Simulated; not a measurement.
# Tl3Lu, r2SCAN: a self-consistent calculation at fixed positions

Program: an electronic-structure code (development build), plane waves with its own PAW datasets. The cell matches entry 1538927 of the Crystallography Open Database, at 1.037 times its volume per atom.

## Input

Lengths are in Å, energies in eV and positions fractional. Keys for the starting density, mixing and convergence are left out.

```yaml
crystal:
  lattice:
    - [4.70967511, 0.0, 0.0]
    - [0.0, 4.70967511, 0.0]
    - [0.0, 0.0, 4.70967511]
  atoms:
    - { symbol: Tl, position: [0.0, 0.5, 0.5] }
    - { symbol: Tl, position: [0.5, 0.0, 0.5] }
    - { symbol: Tl, position: [0.5, 0.5, 0.0] }
    - { symbol: Lu, position: [0.0, 0.0, 0.0] }
kpoints:
  mp_grid: { grid: [4, 4, 4], shift: [0.5, 0.5, 0.5] }
magnetization:
  spin_polarized: false
scf:
  occupations: { method: fermi_dirac }
  lower_state_search: "off"
hamiltonian:
  pseudopotentials: { kind: paw }
  xc: r2scan
basis:
  ecutwfc: 500
```

## Result

- Free energy: -49120.0200 eV per cell, -12280.0050 eV per atom (its zero depends on the PAW datasets)
- Energy extrapolated to zero smearing: -49119.9699 eV per cell
- Valence electrons: 64
- k-points at the start of the run: 4
- Spin: not polarised

Electrons near each atom are the smooth valence density's integral over a sphere (radii in Å: Tl 1.40, Lu 1.40). The spheres may overlap, only waves up to 11 Å⁻¹ are summed, and the values aren't ionic charges.

| Atom | Electrons |
|---|---|
| Tl 1 | 11.34 |
| Tl 2 | 11.34 |
| Tl 3 | 11.34 |
| Lu 4 | 22.72 |

Long-wave Fourier components of the smooth valence density, as its integral over the cell times exp(-iG·r), in electrons:

| h k l | d, Å | Re | Im |
|---|---|---|---|
| 0 0 1 | 4.710 | 11.1 | 0.00 |
| 0 1 0 | 4.710 | 11.1 | 0.00 |
| 1 0 0 | 4.710 | 11.1 | 0.00 |
| 0 1 1 | 3.330 | 10.3 | 0.00 |
| 0 1 -1 | 3.330 | 10.3 | 0.00 |
| 1 0 1 | 3.330 | 10.3 | 0.00 |
| 1 0 -1 | 3.330 | 10.3 | 0.00 |
| 1 1 0 | 3.330 | 10.3 | 0.00 |
| 1 -1 0 | 3.330 | 10.3 | 0.00 |
| 1 1 1 | 2.719 | 34.6 | 0.00 |
| 1 1 -1 | 2.719 | 34.6 | 0.00 |
| 1 -1 1 | 2.719 | 34.6 | 0.00 |
| 1 -1 -1 | 2.719 | 34.6 | 0.00 |
| 0 0 2 | 2.355 | 29.6 | 0.00 |

This state isn't known to be the ground state.
